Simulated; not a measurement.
# TlSc3BBr, a composed functional: a self-consistent calculation at fixed positions

Program: an electronic-structure code (development build), plane waves with its own PAW datasets. The cell is a crystal's, with a point defect. It was generated, and needn't be a real material.

## Input

Lengths are in Å, energies in eV and positions fractional. Keys for the starting density, mixing and convergence are left out.

```yaml
crystal:
  lattice:
    - [4.924998, 0.004102, -0.046094]
    - [0.004102, 5.046091, 0.05387]
    - [-0.046094, 0.05387, 4.954005]
  atoms:
    - { symbol: Tl, position: [0.976262, 0.904085, 0.042653] }
    - { symbol: Sc, position: [0.022191, 0.547217, 0.458547] }
    - { symbol: Sc, position: [0.494899, 0.984684, 0.498677] }
    - { symbol: Sc, position: [0.501059, 0.501851, 0.990739] }
    - { symbol: B, position: [0.432253, 0.537563, 0.544148] }
    - { symbol: Br, position: [0.986205, 0.082937, 0.544051] }
kpoints:
  mp_grid: { grid: [4, 4, 4], shift: [0.5, 0.5, 0.5] }
magnetization:
  spin_polarized: false
scf:
  occupations: { method: cold, width: 0.2344 }
  lower_state_search: "off"
hamiltonian:
  pseudopotentials: { kind: paw }
  xc:
    exchange: { pbe: { weight: 1.0, kappa: 1.21, mu: 0.2055 } }
    correlation: pbe
basis:
  ecutwfc: 420
```

## Result

- Free energy: -20767.8328 eV per cell, -3461.3055 eV per atom (its zero depends on the PAW datasets)
- Energy extrapolated to zero smearing: -20767.8385 eV per cell
- Valence electrons: 56
- k-points at the start of the run: 32
- Spin: not polarised

Electrons near each atom are the smooth valence density's integral over a sphere (radii in Å: Tl 1.40, Sc 1.40, B 1.15, Br 1.40). The spheres may overlap, only waves up to 11 Å⁻¹ are summed, and the values aren't ionic charges.

| Atom | Electrons |
|---|---|
| Tl 1 | 11.51 |
| Sc 2 | 9.95 |
| Sc 3 | 9.70 |
| Sc 4 | 9.44 |
| B 5 | 2.83 |
| Br 6 | 6.53 |

Long-wave Fourier components of the smooth valence density, as its integral over the cell times exp(-iG·r), in electrons:

| h k l | d, Å | Re | Im |
|---|---|---|---|
| 0 1 0 | 5.045 | 1.93 | 7.41 |
| 0 0 1 | 4.952 | -5.78 | -2.50 |
| 1 0 0 | 4.924 | 3.97 | -0.56 |
| 0 1 1 | 3.573 | -0.21 | 2.95 |
| 1 1 0 | 3.527 | 4.48 | 6.28 |
| 1 0 -1 | 3.525 | -1.03 | 6.70 |
| 1 -1 0 | 3.521 | 4.55 | -0.80 |
| 0 1 -1 | 3.497 | -4.48 | 3.20 |
| 1 0 1 | 3.460 | -0.67 | -0.95 |
| 1 -1 -1 | 2.909 | 22.5 | -5.91 |
| 1 1 1 | 2.875 | 20.6 | 4.88 |
| 1 1 -1 | 2.871 | 16.3 | 1.69 |
| 1 -1 1 | 2.832 | 18.6 | -3.12 |
| 0 2 0 | 2.523 | 18.9 | 0.85 |

This state isn't known to be the ground state.
